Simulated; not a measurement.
# N4As8, a composed functional: a self-consistent calculation at fixed positions

Program: an electronic-structure code (development build), plane waves with its own PAW datasets. The cell is a crystal's, with a point defect. It was generated, and needn't be a real material.

## Input

Lengths are in Å, energies in eV and positions fractional. Keys for the starting density, mixing and convergence are left out.

```yaml
crystal:
  lattice:
    - [5.874853, -0.00641, 0.022175]
    - [-0.006364, 5.822986, -0.006271]
    - [-2.616369, -0.002826, 5.280411]
  atoms:
    - { symbol: "N", position: [0.292084, 0.010423, 0.268599] }
    - { symbol: "N", position: [0.727199, 0.48477, 0.196907] }
    - { symbol: As, position: [0.732933, 0.019046, 0.761447] }
    - { symbol: "N", position: [0.246752, 0.472062, 0.785797] }
    - { symbol: As, position: [0.294725, 0.364488, 0.142877] }
    - { symbol: As, position: [0.644758, 0.888316, 0.328628] }
    - { symbol: "N", position: [0.632089, 0.633317, 0.85059] }
    - { symbol: As, position: [0.332101, 0.114646, 0.686192] }
    - { symbol: As, position: [0.192955, 0.60614, 0.382719] }
    - { symbol: As, position: [0.822752, 0.13679, 0.118172] }
    - { symbol: As, position: [0.813551, 0.34073, 0.630115] }
    - { symbol: As, position: [0.194161, 0.871632, 0.875282] }
kpoints:
  mp_grid: { grid: [4, 3, 4], shift: [0.0, 0.5, 0.5] }
magnetization:
  spin_polarized: false
scf:
  occupations: { method: fermi_dirac }
  lower_state_search: "off"
hamiltonian:
  pseudopotentials: { kind: paw }
  xc: { exchange: r2scan, correlation: pbe }
basis:
  ecutwfc: 500
```

## Result

- Free energy: -40430.4638 eV per cell, -3369.2053 eV per atom (its zero depends on the PAW datasets)
- Energy extrapolated to zero smearing: -40430.3866 eV per cell
- Valence electrons: 140
- k-points at the start of the run: 24
- Spin: not polarised

Electrons near each atom are the smooth valence density's integral over a sphere (radii in Å: N 1.02, As 1.40). The spheres may overlap, only waves up to 11 Å⁻¹ are summed, and the values aren't ionic charges.

| Atom | Electrons |
|---|---|
| N 1 | 4.64 |
| N 2 | 4.40 |
| As 3 | 15.09 |
| N 4 | 4.52 |
| As 5 | 14.18 |
| As 6 | 14.13 |
| N 7 | 4.31 |
| As 8 | 14.42 |
| As 9 | 13.91 |
| As 10 | 14.50 |
| As 11 | 14.09 |
| As 12 | 14.22 |

Long-wave Fourier components of the smooth valence density, as its integral over the cell times exp(-iG·r), in electrons:

| h k l | d, Å | Re | Im |
|---|---|---|---|
| 0 1 0 | 5.823 | 17.2 | -13.2 |
| 0 0 1 | 5.290 | 2.57 | 3.76 |
| 1 0 0 | 5.274 | -4.19 | -2.30 |
| 1 0 -1 | 4.994 | 4.63 | -5.29 |
| 0 1 -1 | 3.920 | 0.67 | -17.4 |
| 1 -1 0 | 3.915 | -16.2 | 16.8 |
| 0 1 1 | 3.911 | 12.5 | 9.88 |
| 1 1 0 | 3.903 | 2.05 | 11.9 |
| 1 -1 -1 | 3.792 | -5.81 | 7.07 |
| 1 1 -1 | 3.789 | 1.16 | -4.28 |
| 1 0 1 | 3.112 | 0.45 | -1.49 |
| 1 0 -2 | 2.940 | -4.26 | -1.57 |
| 2 0 -1 | 2.931 | 2.51 | 7.76 |
| 0 2 0 | 2.912 | 16.7 | 4.78 |

This state isn't known to be the ground state.
